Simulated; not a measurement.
# Cd2Mg2C4O12, r2SCAN: a self-consistent calculation at fixed positions

Program: an electronic-structure code (development build), plane waves with its own PAW datasets. The cell is strained, with displaced atoms. It was generated, and needn't be a real material.

## Input

Lengths are in Å, energies in eV and positions fractional. Keys for the starting density, mixing and convergence are left out.

```yaml
crystal:
  lattice:
    - [4.84761, 2.849203, -5.318851]
    - [-2.352983, 4.229758, 0.04159]
    - [2.288491, 1.425099, 5.195134]
  atoms:
    - { symbol: Cd, position: [0.016835, 0.004911, 0.99222] }
    - { symbol: Cd, position: [0.487964, 0.490282, 0.499254] }
    - { symbol: Mg, position: [0.993947, 0.477382, 0.489502] }
    - { symbol: Mg, position: [0.50729, 0.003787, 0.015085] }
    - { symbol: C, position: [0.247536, 0.489081, 0.986487] }
    - { symbol: C, position: [0.765046, 0.002746, 0.492129] }
    - { symbol: C, position: [0.249878, 0.007286, 0.527424] }
    - { symbol: C, position: [0.735349, 0.49872, 0.015327] }
    - { symbol: O, position: [0.459937, 0.213298, 0.313442] }
    - { symbol: O, position: [0.948929, 0.731437, 0.794399] }
    - { symbol: O, position: [0.234345, 0.005225, 0.083947] }
    - { symbol: O, position: [0.734752, 0.489502, 0.563179] }
    - { symbol: O, position: [0.462052, 0.777931, 0.296197] }
    - { symbol: O, position: [0.948413, 0.296171, 0.776536] }
    - { symbol: O, position: [0.032421, 0.259172, 0.202238] }
    - { symbol: O, position: [0.541412, 0.774121, 0.68826] }
    - { symbol: O, position: [0.266302, 0.494823, 0.425891] }
    - { symbol: O, position: [0.761914, 0.989732, 0.928879] }
    - { symbol: O, position: [0.020661, 0.734647, 0.188773] }
    - { symbol: O, position: [0.538259, 0.228033, 0.703069] }
kpoints:
  mp_grid: { grid: [3, 4, 3], shift: [0.0, 0.5, 0.0] }
magnetization:
  spin_polarized: false
scf:
  occupations: { method: fermi_dirac }
  lower_state_search: "off"
hamiltonian:
  pseudopotentials: { kind: paw }
  xc: r2scan
basis:
  ecutwfc: 500
```

## Result

- Free energy: -28142.1874 eV per cell, -1407.1094 eV per atom (its zero depends on the PAW datasets)
- Energy extrapolated to zero smearing: -28142.0309 eV per cell
- Valence electrons: 148
- k-points at the start of the run: 18
- Spin: not polarised

Electrons near each atom are the smooth valence density's integral over a sphere (radii in Å: Cd 1.40, Mg 1.40, C 1.06, O 0.95). The spheres may overlap, only waves up to 11 Å⁻¹ are summed, and the values aren't ionic charges.

| Atom | Electrons |
|---|---|
| Cd 1 | 22.33 |
| Cd 2 | 22.63 |
| Mg 3 | 9.24 |
| Mg 4 | 9.11 |
| C 5 | 2.79 |
| C 6 | 2.77 |
| C 7 | 2.78 |
| C 8 | 2.77 |
| O 9 | 5.70 |
| O 10 | 5.61 |
| O 11 | 5.84 |
| O 12 | 5.59 |
| O 13 | 5.67 |
| O 14 | 5.63 |
| O 15 | 5.69 |
| O 16 | 5.62 |
| O 17 | 5.79 |
| O 18 | 5.54 |
| O 19 | 5.71 |
| O 20 | 5.76 |

Long-wave Fourier components of the smooth valence density, as its integral over the cell times exp(-iG·r), in electrons:

| h k l | d, Å | Re | Im |
|---|---|---|---|
| 1 0 0 | 7.439 | -0.16 | -0.78 |
| 0 0 1 | 5.623 | -1.57 | -0.73 |
| 1 0 -1 | 5.234 | 49.6 | -1.30 |
| 0 1 0 | 4.837 | 0.82 | -3.45 |
| 1 1 0 | 4.094 | 10.3 | -1.28 |
| 1 -1 0 | 4.018 | 12.5 | -0.78 |
| 1 0 1 | 3.988 | 11.2 | 0.71 |
| 0 1 1 | 3.732 | 50.9 | 2.03 |
| 2 0 0 | 3.720 | 49.8 | 1.34 |
| 0 1 -1 | 3.606 | 50.2 | 3.76 |
| 2 0 -1 | 3.592 | -1.08 | -6.09 |
| 1 -1 -1 | 3.585 | 0.57 | -3.16 |
| 1 1 -1 | 3.521 | 0.57 | -2.44 |
| 1 1 1 | 3.132 | -1.27 | 0.53 |

This state isn't known to be the ground state.
